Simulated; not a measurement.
# Se4Sr4F4, r2SCAN: a self-consistent calculation at fixed positions

Program: an electronic-structure code (development build), plane waves with its own PAW datasets. The cell is a known structure type with other elements put in, at an estimated volume. It was generated, and needn't be a real material.

## Input

Lengths are in Å, energies in eV and positions fractional. Keys for the starting density, mixing and convergence are left out.

```yaml
crystal:
  lattice:
    - [10.215662, 0.0, 0.0]
    - [0.0, 6.507434, 0.0]
    - [0.0, 0.0, 4.204994]
  atoms:
    - { symbol: Se, position: [0.4216, 0.2332, 0.25] }
    - { symbol: Se, position: [0.5784, 0.7668, 0.75] }
    - { symbol: Se, position: [0.9216, 0.2668, 0.25] }
    - { symbol: Se, position: [0.0784, 0.7332, 0.75] }
    - { symbol: Sr, position: [0.1647, 0.0328, 0.25] }
    - { symbol: Sr, position: [0.8353, 0.9672, 0.75] }
    - { symbol: Sr, position: [0.6647, 0.4672, 0.25] }
    - { symbol: Sr, position: [0.3353, 0.5328, 0.75] }
    - { symbol: F, position: [0.469, 0.096, 0.75] }
    - { symbol: F, position: [0.531, 0.904, 0.25] }
    - { symbol: F, position: [0.969, 0.404, 0.75] }
    - { symbol: F, position: [0.031, 0.596, 0.25] }
kpoints:
  mp_grid: { grid: [2, 3, 4], shift: [0.0, 0.0, 0.5] }
magnetization:
  spin_polarized: false
scf:
  occupations: { method: fermi_dirac }
  lower_state_search: "off"
hamiltonian:
  pseudopotentials: { kind: paw }
  xc: r2scan
total_charge: 1
basis:
  ecutwfc: 500
```

## Result

- Free energy: -39382.2657 eV per cell, -3281.8555 eV per atom (its zero depends on the PAW datasets)
- Energy extrapolated to zero smearing: -39382.0723 eV per cell
- Valence electrons: 131
- k-points at the start of the run: 8
- Spin: not polarised

Electrons near each atom are the smooth valence density's integral over a sphere (radii in Å: Se 1.40, Sr 1.40, F 0.96). The spheres may overlap, only waves up to 11 Å⁻¹ are summed, and the values aren't ionic charges.

| Atom | Electrons |
|---|---|
| Se 1 | 14.97 |
| Se 2 | 14.97 |
| Se 3 | 14.97 |
| Se 4 | 14.97 |
| Sr 5 | 8.04 |
| Sr 6 | 8.04 |
| Sr 7 | 8.04 |
| Sr 8 | 8.04 |
| F 9 | 6.60 |
| F 10 | 6.60 |
| F 11 | 6.60 |
| F 12 | 6.60 |

Long-wave Fourier components of the smooth valence density, as its integral over the cell times exp(-iG·r), in electrons:

| h k l | d, Å | Re | Im |
|---|---|---|---|
| 1 1 0 | 5.489 | -11.4 | 0.00 |
| 1 -1 0 | 5.489 | -11.4 | 0.00 |
| 2 0 0 | 5.108 | 41.2 | 0.00 |
| 2 1 0 | 4.018 | 43.4 | 0.00 |
| 2 -1 0 | 4.018 | -43.4 | 0.00 |
| 0 1 1 | 3.532 | -39.3 | 0.00 |
| 0 1 -1 | 3.532 | 39.3 | 0.00 |
| 1 1 1 | 3.338 | -16.1 | 0.00 |
| 1 1 -1 | 3.338 | 16.1 | 0.00 |
| 1 -1 1 | 3.338 | -16.1 | 0.00 |
| 1 -1 -1 | 3.338 | 16.1 | 0.00 |
| 0 2 0 | 3.254 | -17.9 | 0.00 |
| 2 0 1 | 3.246 | 11.8 | 0.00 |
| 2 0 -1 | 3.246 | -11.8 | 0.00 |

This state isn't known to be the ground state.
